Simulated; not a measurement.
# O2NH3, r2SCAN: a self-consistent calculation at fixed positions

Program: an electronic-structure code (development build), plane waves with its own PAW datasets. The system is an isolated atom, molecule or cluster in a periodic box.

## Input

Lengths are in Å, energies in eV and positions fractional. Keys for the starting density, mixing and convergence are left out.

```yaml
crystal:
  lattice:
    - [11.694524, 0.0, 0.0]
    - [0.0, 12.217795, 0.0]
    - [0.0, 0.0, 11.680678]
  atoms:
    - { symbol: O, position: [0.500734734, 0.59531572, 0.424329543] }
    - { symbol: O, position: [0.47993741, 0.548773503, 0.526777311] }
    - { symbol: "N", position: [0.489960899, 0.439405426, 0.508129438] }
    - { symbol: H, position: [0.585414958, 0.603171051, 0.415076478] }
    - { symbol: H, position: [0.414585042, 0.422386183, 0.473930927] }
    - { symbol: H, position: [0.497875058, 0.396828949, 0.584923522] }
kpoints:
  mp_grid: { grid: [1, 1, 1], shift: [0.0, 0.0, 0.0] }
magnetization:
  spin_polarized: false
scf:
  occupations: { method: fermi_dirac }
  lower_state_search: "off"
hamiltonian:
  pseudopotentials: { kind: paw }
  xc: r2scan
basis:
  ecutwfc: 500
```

## Result

- Free energy: -1564.3972 eV per cell, -260.7329 eV per atom (its zero depends on the PAW datasets)
- Energy extrapolated to zero smearing: -1564.3972 eV per cell
- Valence electrons: 20
- k-points at the start of the run: 1
- Spin: not polarised

Electrons near each atom are the smooth valence density's integral over a sphere (radii in Å: O 0.95, N 1.02, H 0.66). The spheres may overlap, only waves up to 11 Å⁻¹ are summed, and the values aren't ionic charges.

| Atom | Electrons |
|---|---|
| O 1 | 5.99 |
| O 2 | 6.07 |
| N 3 | 5.64 |
| H 4 | 0.98 |
| H 5 | 1.03 |
| H 6 | 0.92 |

Long-wave Fourier components of the smooth valence density, as its integral over the cell times exp(-iG·r), in electrons:

| h k l | d, Å | Re | Im |
|---|---|---|---|
| 0 1 0 | 12.218 | -17.4 | 2.92 |
| 1 0 0 | 11.694 | -19.2 | -1.08 |
| 0 0 1 | 11.681 | -18.5 | -1.67 |
| 1 1 0 | 8.448 | 16.4 | -1.83 |
| 1 -1 0 | 8.448 | 17.0 | 3.87 |
| 0 1 1 | 8.443 | 17.8 | -1.26 |
| 0 1 -1 | 8.443 | 14.4 | -3.66 |
| 1 0 1 | 8.264 | 18.0 | 2.65 |
| 1 0 -1 | 8.264 | 17.5 | -0.51 |
| 1 1 1 | 6.845 | -17.1 | 0.41 |
| 1 1 -1 | 6.845 | -13.4 | 2.39 |
| 1 -1 1 | 6.845 | -14.3 | -4.70 |
| 1 -1 -1 | 6.845 | -17.1 | -2.15 |
| 0 2 0 | 6.109 | 10.8 | -4.55 |

This state isn't known to be the ground state.
